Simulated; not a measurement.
# Hg2Nd2Cs2Se6, PBE: a self-consistent calculation at fixed positions

Program: an electronic-structure code (development build), plane waves with its own PAW datasets. The cell is a slab in vacuum. It was generated, and needn't be a real material.

## Input

Lengths are in Å, energies in eV and positions fractional. Keys for the starting density, mixing and convergence are left out.

```yaml
crystal:
  lattice:
    - [11.102297, 0.0, 0.0]
    - [-0.195705, 4.057824, 0.0]
    - [0.0, 0.0, 19.860944]
  atoms:
    - { symbol: Hg, position: [0.761608, 0.775989, 0.292982] }
    - { symbol: Hg, position: [0.262699, 0.784846, 0.22436] }
    - { symbol: Nd, position: [0.012447, 0.294348, 0.256251] }
    - { symbol: Nd, position: [0.512713, 0.275586, 0.25779] }
    - { symbol: Cs, position: [0.758123, 0.814893, 0.062274] }
    - { symbol: Cs, position: [0.249202, 0.308621, 0.049616] }
    - { symbol: Se, position: [0.968314, 0.760554, 0.358188] }
    - { symbol: Se, position: [0.458862, 0.804818, 0.156595] }
    - { symbol: Se, position: [0.056178, 0.803007, 0.158388] }
    - { symbol: Se, position: [0.563308, 0.758435, 0.35796] }
    - { symbol: Se, position: [0.759886, 0.286543, 0.203144] }
    - { symbol: Se, position: [0.26318, 0.267422, 0.309545] }
kpoints:
  mp_grid: { grid: [2, 5, 1], shift: [0.0, 0.0, 0.0] }
magnetization:
  spin_polarized: false
scf:
  occupations: { method: fermi_dirac }
  lower_state_search: "off"
hamiltonian:
  pseudopotentials: { kind: paw }
  xc: pbe
basis:
  ecutwfc: 420
```

## Result

- Free energy: -86453.7011 eV per cell, -7204.4751 eV per atom (its zero depends on the PAW datasets)
- Energy extrapolated to zero smearing: -86453.0462 eV per cell
- Valence electrons: 182
- k-points at the start of the run: 6
- Spin: not polarised

Electrons near each atom are the smooth valence density's integral over a sphere (radii in Å: Hg 1.40, Nd 1.40, Cs 1.40, Se 1.40). The spheres may overlap, only waves up to 11 Å⁻¹ are summed, and the values aren't ionic charges.

| Atom | Electrons |
|---|---|
| Hg 1 | 18.68 |
| Hg 2 | 18.73 |
| Nd 3 | 11.53 |
| Nd 4 | 11.53 |
| Cs 5 | 6.68 |
| Cs 6 | 6.68 |
| Se 7 | 14.97 |
| Se 8 | 15.10 |
| Se 9 | 15.09 |
| Se 10 | 15.01 |
| Se 11 | 15.10 |
| Se 12 | 15.02 |

Long-wave Fourier components of the smooth valence density, as its integral over the cell times exp(-iG·r), in electrons:

| h k l | d, Å | Re | Im |
|---|---|---|---|
| 0 0 1 | 19.861 | 9.04 | -153 |
| 1 0 0 | 11.089 | 0.48 | -0.17 |
| 0 0 2 | 9.931 | -90.7 | -0.64 |
| 1 0 1 | 9.682 | -0.44 | -9.18 |
| 1 0 -1 | 9.682 | -0.17 | -8.88 |
| 1 0 2 | 7.398 | -12.4 | 1.79 |
| 1 0 -2 | 7.398 | 13.1 | 0.43 |
| 0 0 3 | 6.620 | 13.2 | 36.4 |
| 1 0 3 | 5.684 | 4.13 | 10.8 |
| 1 0 -3 | 5.684 | -2.77 | 11.7 |
| 2 0 0 | 5.545 | -6.73 | -0.34 |
| 2 0 1 | 5.340 | -10.8 | 7.08 |
| 2 0 -1 | 5.340 | -11.4 | -3.39 |
| 0 0 4 | 4.965 | 5.00 | -11.7 |

This state isn't known to be the ground state.
